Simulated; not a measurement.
# Tb2Tl2, PBE: a self-consistent calculation at fixed positions

Program: an electronic-structure code (development build), plane waves with its own PAW datasets. The cell is a known structure type with other elements put in, at an estimated volume. It was generated, and needn't be a real material.

## Input

Lengths are in Å, energies in eV and positions fractional. Keys for the starting density, mixing and convergence are left out.

```yaml
crystal:
  lattice:
    - [3.75444, 0.0, 0.0]
    - [0.0, 3.75444, 0.0]
    - [0.0, 0.0, 7.50888]
  atoms:
    - { symbol: Tb, position: [0.0, 0.0, 0.0], spin: 3.34, spin_axis: [0.0, 0.0, 1.0] }
    - { symbol: Tl, position: [0.5, 0.5, 0.25] }
    - { symbol: Tb, position: [0.0, 0.0, 0.5], spin: 3.34, spin_axis: [0.86603, 0.0, -0.5] }
    - { symbol: Tl, position: [0.5, 0.5, 0.75] }
kpoints:
  mp_grid: { grid: [5, 5, 3], shift: [0.0, 0.0, 0.5] }
magnetization:
  noncollinear: true
  spin_orbit: false
scf:
  occupations: { method: fermi_dirac }
hamiltonian:
  pseudopotentials: { kind: paw }
  xc: pbe
basis:
  ecutwfc: 420
```

## Result

The moments were held by a constraint that the input above leaves out: spin_locking {"lock_directions": true}.

- Free energy: -42777.3405 eV per cell, -10694.3351 eV per atom (its zero depends on the PAW datasets)
- Energy extrapolated to zero smearing: -42777.1289 eV per cell
- Valence electrons: 64
- k-points at the start of the run: 12
- Spin: spinor wavefunctions
- Total spin moment of the cell: about (5.2, 0.0, 3.0) μB

Electrons near each atom are the smooth valence density's integral over a sphere (radii in Å: Tb 1.40, Tl 1.40). The spheres may overlap, only waves up to 11 Å⁻¹ are summed, and the values aren't ionic charges. The spin moments are the program's own, under a smooth weight round each atom that overlaps its neighbours', so an atom can show some of a neighbour's spin and they needn't add up to the total.

| Atom | Electrons | Spin moment (x, y, z), μB |
|---|---|---|
| Tb 1 | 16.77 | 0.00, 0.00, 5.61 |
| Tl 2 | 11.44 | 0.00, 0.00, 0.00 |
| Tb 3 | 16.77 | 4.86, 0.00, -2.81 |
| Tl 4 | 11.44 | 0.00, 0.00, 0.00 |

Long-wave Fourier components of the smooth valence density, as its integral over the cell times exp(-iG·r), in electrons:

| h k l | d, Å | Re | Im |
|---|---|---|---|
| 0 0 2 | 3.754 | 9.70 | 0.00 |
| 0 1 0 | 3.754 | 9.69 | 0.00 |
| 1 0 0 | 3.754 | 9.69 | 0.00 |
| 0 1 2 | 2.655 | 32.7 | 0.00 |
| 0 1 -2 | 2.655 | 32.7 | 0.00 |
| 1 0 2 | 2.655 | 32.7 | 0.00 |
| 1 0 -2 | 2.655 | 32.7 | 0.00 |
| 1 1 0 | 2.655 | 32.7 | 0.00 |
| 1 -1 0 | 2.655 | 32.7 | 0.00 |
| 1 1 2 | 2.168 | 8.46 | 0.00 |
| 1 1 -2 | 2.168 | 8.46 | 0.00 |
| 1 -1 2 | 2.168 | 8.46 | 0.00 |
| 1 -1 -2 | 2.168 | 8.46 | 0.00 |
| 0 0 4 | 1.877 | 20.6 | 0.00 |

An open f shell has many self-consistent states, and a run often ends in a higher one.
